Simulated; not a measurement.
# Ge2Cd2La, PBE: a self-consistent calculation at fixed positions

Program: an electronic-structure code (development build), plane waves with its own PAW datasets. The cell is a known structure type with other elements put in, at an estimated volume, with no exact symmetry. It was generated, and needn't be a real material.

## Input

Lengths are in Å, energies in eV and positions fractional. Keys for the starting density, mixing and convergence are left out.

```yaml
crystal:
  lattice:
    - [2.17768393, 4.10635202, 0.03787755]
    - [-2.33561225, 4.19753285, 0.00479276]
    - [0.05399555, 0.04020721, 7.48057856]
  atoms:
    - { symbol: Ge, position: [0.328854, 0.339815, 0.247861] }
    - { symbol: Ge, position: [0.620825, 0.707958, 0.716616] }
    - { symbol: Cd, position: [0.348924, 0.317451, 0.642457] }
    - { symbol: Cd, position: [0.676947, 0.642486, 0.39058] }
    - { symbol: La, position: [0.979262, 0.966969, 0.98278] }
kpoints:
  mp_grid: { grid: [5, 5, 3], shift: [0.0, 0.5, 0.5] }
magnetization:
  spin_polarized: false
scf:
  occupations: { method: fermi_dirac }
hamiltonian:
  pseudopotentials: { kind: paw }
  xc: pbe
basis:
  ecutwfc: 420
```

## Result

- Free energy: -31349.9624 eV per cell, -6269.9925 eV per atom (its zero depends on the PAW datasets)
- Energy extrapolated to zero smearing: -31349.9160 eV per cell
- Valence electrons: 79
- k-points at the start of the run: 38
- Spin: not polarised

Electrons near each atom are the smooth valence density's integral over a sphere (radii in Å: Ge 1.40, Cd 1.40, La 1.40). The spheres may overlap, only waves up to 11 Å⁻¹ are summed, and the values aren't ionic charges.

| Atom | Electrons |
|---|---|
| Ge 1 | 12.79 |
| Ge 2 | 13.03 |
| Cd 3 | 18.76 |
| Cd 4 | 18.77 |
| La 5 | 8.12 |

Long-wave Fourier components of the smooth valence density, as its integral over the cell times exp(-iG·r), in electrons:

| h k l | d, Å | Re | Im |
|---|---|---|---|
| 0 0 1 | 7.480 | -19.5 | 3.38 |
| 1 1 0 | 4.149 | -19.9 | 1.29 |
| 0 1 0 | 4.030 | -19.5 | 0.55 |
| 1 0 0 | 3.899 | -23.6 | -0.06 |
| 0 0 2 | 3.740 | -15.8 | -3.45 |
| 1 1 1 | 3.645 | 15.1 | 5.16 |
| 1 1 -1 | 3.612 | 15.8 | 7.30 |
| 0 1 -1 | 3.560 | 17.5 | -6.32 |
| 0 1 1 | 3.536 | 15.2 | 2.89 |
| 1 0 1 | 3.483 | 18.1 | -8.20 |
| 1 0 -1 | 3.432 | 15.1 | 0.77 |
| 1 1 2 | 2.793 | 31.0 | -0.58 |
| 1 1 -2 | 2.763 | -6.68 | -7.70 |
| 0 1 -2 | 2.752 | 27.6 | 5.56 |

This state isn't known to be the ground state.
